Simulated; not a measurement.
# O4Br2Bi2Ba2Ge, a composed functional: a self-consistent calculation at fixed positions

Program: an electronic-structure code (development build), plane waves with its own PAW datasets. The cell is a crystal's, with a point defect. It was generated, and needn't be a real material.

## Input

Lengths are in Å, energies in eV and positions fractional. Keys for the starting density, mixing and convergence are left out.

```yaml
crystal:
  lattice:
    - [6.18903, 0.014628, -0.035782]
    - [3.077561, -7.033601, 0.169771]
    - [0.034433, 0.15581, -6.02281]
  atoms:
    - { symbol: O, position: [0.244531, 0.979592, 0.00179] }
    - { symbol: O, position: [0.774161, 0.976262, 0.426017] }
    - { symbol: O, position: [0.758231, 0.014024, 0.98166] }
    - { symbol: O, position: [0.237084, 0.003296, 0.521425] }
    - { symbol: Br, position: [0.742173, 0.505197, 0.721564] }
    - { symbol: Br, position: [0.255698, 0.48105, 0.242626] }
    - { symbol: Bi, position: [0.088927, 0.862429, 0.760347] }
    - { symbol: Bi, position: [0.916381, 0.165693, 0.241487] }
    - { symbol: Ba, position: [0.382949, 0.199067, 0.723726] }
    - { symbol: Ba, position: [0.646351, 0.756872, 0.238374] }
    - { symbol: Ge, position: [0.012454, 0.584518, 0.538335] }
kpoints:
  mp_grid: { grid: [3, 3, 3], shift: [0.0, 0.0, 0.5] }
magnetization:
  spin_polarized: false
scf:
  occupations: { method: fermi_dirac }
  lower_state_search: "off"
hamiltonian:
  pseudopotentials: { kind: paw }
  xc: { exchange: { rpbe: 0.46, rpw86: 0.54 }, correlation: lyp }
basis:
  ecutwfc: 420
```

## Result

- Free energy: -49041.2881 eV per cell, -4458.2989 eV per atom (its zero depends on the PAW datasets)
- Energy extrapolated to zero smearing: -49041.2336 eV per cell
- Valence electrons: 102
- k-points at the start of the run: 14
- Spin: not polarised

Electrons near each atom are the smooth valence density's integral over a sphere (radii in Å: O 0.95, Br 1.40, Bi 1.40, Ba 1.40, Ge 1.40). The spheres may overlap, only waves up to 11 Å⁻¹ are summed, and the values aren't ionic charges.

| Atom | Electrons |
|---|---|
| O 1 | 5.62 |
| O 2 | 5.58 |
| O 3 | 5.58 |
| O 4 | 5.62 |
| Br 5 | 6.21 |
| Br 6 | 6.24 |
| Bi 7 | 12.83 |
| Bi 8 | 12.58 |
| Ba 9 | 7.44 |
| Ba 10 | 7.43 |
| Ge 11 | 13.43 |

Long-wave Fourier components of the smooth valence density, as its integral over the cell times exp(-iG·r), in electrons:

| h k l | d, Å | Re | Im |
|---|---|---|---|
| 0 1 0 | 7.034 | 17.9 | 6.11 |
| 0 0 1 | 6.016 | -11.5 | 1.70 |
| 1 0 0 | 5.674 | 24.7 | -0.53 |
| 1 1 0 | 5.656 | 1.50 | 4.40 |
| 0 1 -1 | 4.695 | 19.2 | -4.45 |
| 0 1 1 | 4.458 | 3.63 | -5.31 |
| 1 0 1 | 4.194 | 2.27 | 2.75 |
| 1 1 -1 | 4.143 | 16.2 | -4.60 |
| 1 1 1 | 4.099 | 7.38 | -6.54 |
| 1 0 -1 | 4.064 | -22.4 | -0.35 |
| 1 -1 0 | 3.745 | -0.43 | -6.23 |
| 1 2 0 | 3.730 | 14.7 | -9.84 |
| 0 2 0 | 3.517 | 17.9 | -8.20 |
| 1 -1 1 | 3.251 | 38.8 | 3.14 |

This state isn't known to be the ground state.
